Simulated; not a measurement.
# YRh3Ge, a composed functional: a self-consistent calculation at fixed positions

Program: an electronic-structure code (development build), plane waves with its own PAW datasets. The cell is a known structure type with other elements put in, at an estimated volume. It was generated, and needn't be a real material.

## Input

Lengths are in Å, energies in eV and positions fractional. Keys for the starting density, mixing and convergence are left out.

```yaml
crystal:
  lattice:
    - [4.33905325, 0.0, 0.0]
    - [0.0, 4.33905325, 0.0]
    - [0.0, 0.0, 4.33905325]
  atoms:
    - { symbol: "Y", position: [0.0, 0.0, 0.0] }
    - { symbol: Rh, position: [0.0, 0.5, 0.5], spin: 1.0 }
    - { symbol: Rh, position: [0.5, 0.0, 0.5], spin: -1.0 }
    - { symbol: Rh, position: [0.5, 0.5, 0.0], spin: 1.0 }
    - { symbol: Ge, position: [0.5, 0.5, 0.5] }
kpoints:
  mp_grid: { grid: [3, 3, 3], shift: [0, 0, 0] }
magnetization:
  spin_polarized: true
scf:
  occupations: { method: fermi_dirac }
hamiltonian:
  pseudopotentials: { kind: paw }
  xc: { exchange: pbe, correlation: pbe, exx: { coeff: 0.227 } }
basis:
  ecutwfc: 420
```

## Result

The hybrid ran on the mesh above. Its free energy and density were then corrected to a 4×4×4 mesh, by adding the change that a PBE run showed between the two meshes.

- Free energy: -27360.5980 eV per cell, -5472.1196 eV per atom (its zero depends on the PAW datasets)
- Valence electrons: 76
- k-points at the start of the run: 6
- Spin: collinear
- Total spin moment of the cell: about -0.1 μB

Electrons near each atom are the smooth valence density's integral over a sphere (radii in Å: Y 1.40, Rh 1.40, Ge 1.40). The spheres may overlap, only waves up to 11 Å⁻¹ are summed, and the values aren't ionic charges. The spin moments are the program's own, from other spheres that don't overlap.

| Atom | Electrons | Spin moment, μB |
|---|---|---|
| Y 1 | 8.79 | 0.01 |
| Rh 2 | 16.75 | -0.09 |
| Rh 3 | 16.76 | 0.02 |
| Rh 4 | 16.75 | -0.09 |
| Ge 5 | 15.13 | 0.00 |

Long-wave Fourier components of the smooth valence density, as its integral over the cell times exp(-iG·r), in electrons:

| h k l | d, Å | Re | Im |
|---|---|---|---|
| 0 0 1 | 4.339 | -17.7 | 0.00 |
| 0 1 0 | 4.339 | -17.6 | 0.00 |
| 1 0 0 | 4.339 | -17.7 | 0.00 |
| 0 1 1 | 3.068 | 4.06 | 0.00 |
| 0 1 -1 | 3.068 | 4.06 | 0.00 |
| 1 0 1 | 3.068 | 4.07 | 0.00 |
| 1 0 -1 | 3.068 | 4.07 | 0.00 |
| 1 1 0 | 3.068 | 4.06 | 0.00 |
| 1 -1 0 | 3.068 | 4.06 | 0.00 |
| 1 1 1 | 2.505 | 22.5 | 0.00 |
| 1 1 -1 | 2.505 | 22.5 | 0.00 |
| 1 -1 1 | 2.505 | 22.5 | 0.00 |
| 1 -1 -1 | 2.505 | 22.5 | 0.00 |
| 0 0 2 | 2.170 | 33.7 | 0.00 |

This state isn't known to be the ground state.
